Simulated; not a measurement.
# N2Ti2I2, r2SCAN: a self-consistent calculation at fixed positions

Program: an electronic-structure code (development build), plane waves with its own PAW datasets. The cell is disordered. It was generated, and needn't be a real material.

## Input

Lengths are in Å, energies in eV and positions fractional. Keys for the starting density, mixing and convergence are left out.

```yaml
crystal:
  lattice:
    - [4.829664, 0.401767, -0.381391]
    - [-0.089747, 4.840856, -0.761918]
    - [-0.772823, -1.350641, 6.164274]
  atoms:
    - { symbol: "N", position: [0.407398, 0.139631, 0.484141] }
    - { symbol: "N", position: [0.242205, 0.498105, 0.686913] }
    - { symbol: Ti, position: [0.884366, 0.112621, 0.230973] }
    - { symbol: Ti, position: [0.254716, 0.063447, 0.84327] }
    - { symbol: I, position: [0.4804, 0.639484, 0.225685] }
    - { symbol: I, position: [0.764833, 0.519711, 0.764709] }
kpoints:
  mp_grid: { grid: [4, 4, 3], shift: [0.0, 0.0, 0.5] }
magnetization:
  spin_polarized: false
scf:
  occupations: { method: fermi_dirac }
  lower_state_search: "off"
hamiltonian:
  pseudopotentials: { kind: paw }
  xc: r2scan
basis:
  ecutwfc: 500
```

## Result

- Free energy: -20826.1728 eV per cell, -3471.0288 eV per atom (its zero depends on the PAW datasets)
- Energy extrapolated to zero smearing: -20826.0813 eV per cell
- Valence electrons: 68
- k-points at the start of the run: 26
- Spin: not polarised

Electrons near each atom are the smooth valence density's integral over a sphere (radii in Å: N 1.02, Ti 1.40, I 1.40). The spheres may overlap, only waves up to 11 Å⁻¹ are summed, and the values aren't ionic charges.

| Atom | Electrons |
|---|---|
| N 1 | 4.42 |
| N 2 | 4.47 |
| Ti 3 | 10.30 |
| Ti 4 | 10.30 |
| I 5 | 15.07 |
| I 6 | 14.98 |

Long-wave Fourier components of the smooth valence density, as its integral over the cell times exp(-iG·r), in electrons:

| h k l | d, Å | Re | Im |
|---|---|---|---|
| 0 0 1 | 5.814 | 4.12 | 2.17 |
| 1 0 0 | 4.748 | -8.81 | 1.88 |
| 0 1 0 | 4.576 | -7.56 | -1.13 |
| 0 1 -1 | 4.431 | -3.05 | 10.8 |
| 1 0 -1 | 4.104 | -0.40 | -6.71 |
| 1 1 -1 | 3.517 | -2.35 | 12.6 |
| 1 0 1 | 3.361 | 4.53 | 7.00 |
| 1 -1 0 | 3.297 | 9.53 | -1.19 |
| 1 1 0 | 3.293 | 6.40 | -20.2 |
| 0 1 1 | 3.105 | 5.62 | -5.22 |
| 1 -1 1 | 3.019 | 30.6 | -4.51 |
| 0 1 -2 | 2.971 | 8.36 | -12.9 |
| 0 0 2 | 2.907 | -27.3 | 1.95 |
| 1 1 -2 | 2.789 | -20.2 | 23.2 |

This state isn't known to be the ground state.
